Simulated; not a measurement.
# Br6Gd4, PBE: a self-consistent calculation at fixed positions

Program: an electronic-structure code (development build), plane waves with its own PAW datasets. The cell matches entry 1532281 of the Crystallography Open Database, at 1.019 times its volume per atom.

## Input

Lengths are in Å, energies in eV and positions fractional. Keys for the starting density, mixing and convergence are left out.

```yaml
crystal:
  lattice:
    - [8.26101586, 2.00411903, 0.0]
    - [8.26101586, -2.00411903, 0.0]
    - [5.29073334, 0.0, -9.43954654]
  atoms:
    - { symbol: Br, position: [0.9523, 0.9523, 0.7312] }
    - { symbol: Br, position: [0.0477, 0.0477, 0.2688] }
    - { symbol: Br, position: [0.7709, 0.7709, 0.1187] }
    - { symbol: Br, position: [0.2291, 0.2291, 0.8813] }
    - { symbol: Gd, position: [0.4172, 0.4172, 0.9523] }
    - { symbol: Gd, position: [0.5828, 0.5828, 0.0477] }
    - { symbol: Gd, position: [0.1333, 0.1333, 0.7141] }
    - { symbol: Gd, position: [0.8667, 0.8667, 0.2859] }
    - { symbol: Br, position: [0.6597, 0.6597, 0.4875] }
    - { symbol: Br, position: [0.3403, 0.3403, 0.5125] }
kpoints:
  mp_grid: { grid: [5, 5, 2], shift: [0.0, 0.0, 0.5] }
magnetization:
  spin_polarized: true
scf:
  occupations: { method: fermi_dirac }
hamiltonian:
  pseudopotentials: { kind: paw }
  xc: pbe
basis:
  ecutwfc: 420
```

## Result

- Free energy: -54043.4253 eV per cell, -5404.3425 eV per atom (its zero depends on the PAW datasets)
- Energy extrapolated to zero smearing: -54043.2564 eV per cell
- Valence electrons: 114
- k-points at the start of the run: 25 (the crystal's symmetry wasn't imposed)
- Spin: collinear
- Total spin moment of the cell: about 0.0 μB

Electrons near each atom are the smooth valence density's integral over a sphere (radii in Å: Br 1.40, Gd 1.40). The spheres may overlap, only waves up to 11 Å⁻¹ are summed, and the values aren't ionic charges. The spin moments are the program's own, from other spheres that don't overlap.

| Atom | Electrons | Spin moment, μB |
|---|---|---|
| Br 1 | 6.12 | -0.01 |
| Br 2 | 6.12 | 0.01 |
| Br 3 | 6.14 | 0.00 |
| Br 4 | 6.14 | 0.00 |
| Gd 5 | 15.68 | 6.93 |
| Gd 6 | 15.68 | -6.93 |
| Gd 7 | 15.65 | 6.86 |
| Gd 8 | 15.65 | -6.86 |
| Br 9 | 6.11 | 0.00 |
| Br 10 | 6.11 | 0.00 |

Long-wave Fourier components of the smooth valence density, as its integral over the cell times exp(-iG·r), in electrons:

| h k l | d, Å | Re | Im |
|---|---|---|---|
| 0 0 1 | 9.440 | 19.6 | 0.00 |
| 1 1 1 | 7.880 | 29.4 | 0.00 |
| 1 1 0 | 7.206 | 6.32 | 0.00 |
| 1 1 2 | 5.315 | -19.6 | 0.00 |
| 1 1 -1 | 4.722 | -4.93 | 0.00 |
| 0 0 2 | 4.720 | -0.93 | 0.00 |
| 2 2 1 | 4.100 | -17.6 | 0.00 |
| 2 2 2 | 3.940 | -8.80 | 0.00 |
| 0 1 0 | 3.862 | -0.53 | 0.00 |
| 1 0 0 | 3.862 | -0.53 | 0.00 |
| 0 1 1 | 3.751 | 5.00 | 0.00 |
| 1 0 1 | 3.751 | 5.00 | 0.00 |
| 2 2 0 | 3.603 | -30.5 | 0.00 |
| 1 1 3 | 3.601 | -14.8 | 0.00 |

This state isn't known to be the ground state.
